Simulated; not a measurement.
# F6CdPd, LDA with spin-orbit coupling: a self-consistent calculation at fixed positions

Program: an electronic-structure code (development build), plane waves with its own PAW datasets. The cell is a known structure type with other elements put in, then strained and with its atoms displaced. It was generated, and needn't be a real material.

## Input

Lengths are in Å, energies in eV and positions fractional. Keys for the starting density, mixing and convergence are left out.

```yaml
crystal:
  lattice:
    - [5.252989, 0.066212, 0.078767]
    - [-2.569153, 4.472383, 0.011415]
    - [-2.532364, 1.524587, 4.759238]
  atoms:
    - { symbol: F, position: [0.215164, 0.077238, 0.772649] }
    - { symbol: F, position: [0.913907, 0.373105, 0.796366] }
    - { symbol: F, position: [0.619664, 0.770887, 0.777514] }
    - { symbol: F, position: [0.759864, 0.892393, 0.251194] }
    - { symbol: F, position: [0.062295, 0.617157, 0.203543] }
    - { symbol: F, position: [0.346478, 0.232206, 0.179027] }
    - { symbol: Cd, position: [0.492346, 0.510916, 0.482848] }
    - { symbol: Pd, position: [0.003273, 0.990709, 0.998409], spin: 1, spin_axis: [-0.45201, 0.27213, 0.84949] }
kpoints:
  mp_grid: { grid: [4, 4, 4], shift: [0.5, 0.0, 0.5] }
magnetization:
  noncollinear: true
  spin_orbit: true
scf:
  occupations: { method: cold, width: 0.1112 }
hamiltonian:
  pseudopotentials: { kind: paw_fr }
  xc: lda
basis:
  ecutwfc: 420
```

## Result

- Free energy: -19724.8689 eV per cell, -2465.6086 eV per atom (its zero depends on the PAW datasets)
- Energy extrapolated to zero smearing: -19724.8689 eV per cell
- Valence electrons: 80
- k-points at the start of the run: 64
- Spin: spinor wavefunctions, with every site's spin moment under 0.01 μB

Electrons near each atom are the smooth valence density's integral over a sphere (radii in Å: F 0.96, Cd 1.40, Pd 1.40). The spheres may overlap, only waves up to 11 Å⁻¹ are summed, and the values aren't ionic charges.

| Atom | Electrons |
|---|---|
| F 1 | 6.71 |
| F 2 | 6.64 |
| F 3 | 6.65 |
| F 4 | 6.67 |
| F 5 | 6.71 |
| F 6 | 6.73 |
| Cd 7 | 18.61 |
| Pd 8 | 18.53 |

Long-wave Fourier components of the smooth valence density, as its integral over the cell times exp(-iG·r), in electrons:

| h k l | d, Å | Re | Im |
|---|---|---|---|
| 0 0 1 | 4.779 | 6.46 | -1.14 |
| 1 0 0 | 4.416 | 2.71 | -0.89 |
| 0 1 0 | 4.269 | 0.83 | 2.63 |
| 1 -1 -1 | 4.265 | 0.55 | -2.07 |
| 0 1 1 | 3.853 | 30.3 | 0.38 |
| 1 -1 0 | 3.829 | 32.6 | 1.08 |
| 1 0 -1 | 3.798 | 31.1 | -2.68 |
| 1 0 1 | 2.877 | 23.0 | -0.56 |
| 1 -1 -2 | 2.781 | 24.2 | -2.75 |
| 0 1 -1 | 2.774 | 19.1 | -4.33 |
| 1 1 0 | 2.635 | 6.61 | -1.73 |
| 2 -1 -1 | 2.625 | 7.16 | -2.26 |
| 1 -2 -1 | 2.579 | 10.0 | -0.51 |
| 0 1 2 | 2.444 | -6.08 | -1.95 |

This state isn't known to be the ground state.
